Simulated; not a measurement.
# Ru2Si2U, PBE +U: a self-consistent calculation at fixed positions

Program: an electronic-structure code (development build), plane waves with its own PAW datasets. The cell matches entry 1539563 of the Crystallography Open Database, at 1.011 times its volume per atom.

## Input

Lengths are in Å, energies in eV and positions fractional. Keys for the starting density, mixing and convergence are left out.

```yaml
crystal:
  lattice:
    - [-2.10591856, 2.10591856, 4.89089046]
    - [2.10591856, -2.10591856, 4.89089046]
    - [2.10591856, 2.10591856, -4.89089046]
  atoms:
    - { symbol: Ru, position: [0.75, 0.25, 0.5] }
    - { symbol: Ru, position: [0.25, 0.75, 0.5] }
    - { symbol: Si, position: [0.371, 0.371, 0.0] }
    - { symbol: Si, position: [0.629, 0.629, 0.0] }
    - { symbol: U, position: [0.0, 0.0, 0.0] }
kpoints:
  mp_grid: { grid: [5, 5, 6], shift: [0.0, 0.0, 0.5] }
magnetization:
  spin_polarized: true
scf:
  occupations: { method: gaussian, width: 0.0341 }
hamiltonian:
  pseudopotentials: { kind: paw }
  xc: pbe
  hubbard: { projectors: atomic, sites: [{ species: U, l: f, u_eff: 3.04 }] }
basis:
  ecutwfc: 420
```

## Result

- Free energy: -27121.3780 eV per cell, -5424.2756 eV per atom (its zero depends on the PAW datasets)
- Energy extrapolated to zero smearing: -27121.3773 eV per cell
- Valence electrons: 54
- k-points at the start of the run: 45
- Spin: collinear
- Total spin moment of the cell: about 2.6 μB

Electrons near each atom are the smooth valence density's integral over a sphere (radii in Å: Ru 1.40, Si 1.40, U 1.40). The spheres may overlap, only waves up to 11 Å⁻¹ are summed, and the values aren't ionic charges. The spin moments are the program's own, from other spheres that don't overlap.

| Atom | Electrons | Spin moment, μB |
|---|---|---|
| Ru 1 | 15.40 | -0.10 |
| Ru 2 | 15.40 | -0.10 |
| Si 3 | 3.87 | -0.01 |
| Si 4 | 3.87 | -0.01 |
| U 5 | 10.83 | 2.55 |

Eigenvalues of the Hubbard occupation matrices (spin up; spin down):

- U 5 5f: 0.04 0.04 0.04 0.04 0.82 0.94 0.94; 0.02 0.02 0.03 0.03 0.03 0.03 0.03

Long-wave Fourier components of the smooth valence density, as the integral over the cell of the density times exp(-iG·r), in electrons:

| h k l | d, Å | Re | Im |
|---|---|---|---|
| 1 1 -1 | 4.891 | -17.0 | 0.00 |
| 0 1 0 | 3.869 | 5.15 | 0.00 |
| 0 1 -1 | 3.869 | 5.15 | 0.00 |
| 1 0 0 | 3.869 | 5.15 | 0.00 |
| 1 0 -1 | 3.869 | 5.15 | 0.00 |
| 0 0 1 | 2.978 | -11.7 | 0.00 |
| 1 -1 0 | 2.978 | -11.7 | 0.00 |
| 1 2 -2 | 2.578 | 5.14 | 0.00 |
| 1 2 -1 | 2.578 | 5.14 | 0.00 |
| 2 1 -2 | 2.578 | 5.14 | 0.00 |
| 2 1 -1 | 2.578 | 5.14 | 0.00 |
| 0 2 -1 | 2.544 | 20.2 | 0.00 |
| 1 1 0 | 2.544 | 20.2 | 0.00 |
| 1 1 -2 | 2.544 | 20.2 | 0.00 |

This state isn't known to be the ground state. An open f shell has many self-consistent states, and a run often ends in a higher one.
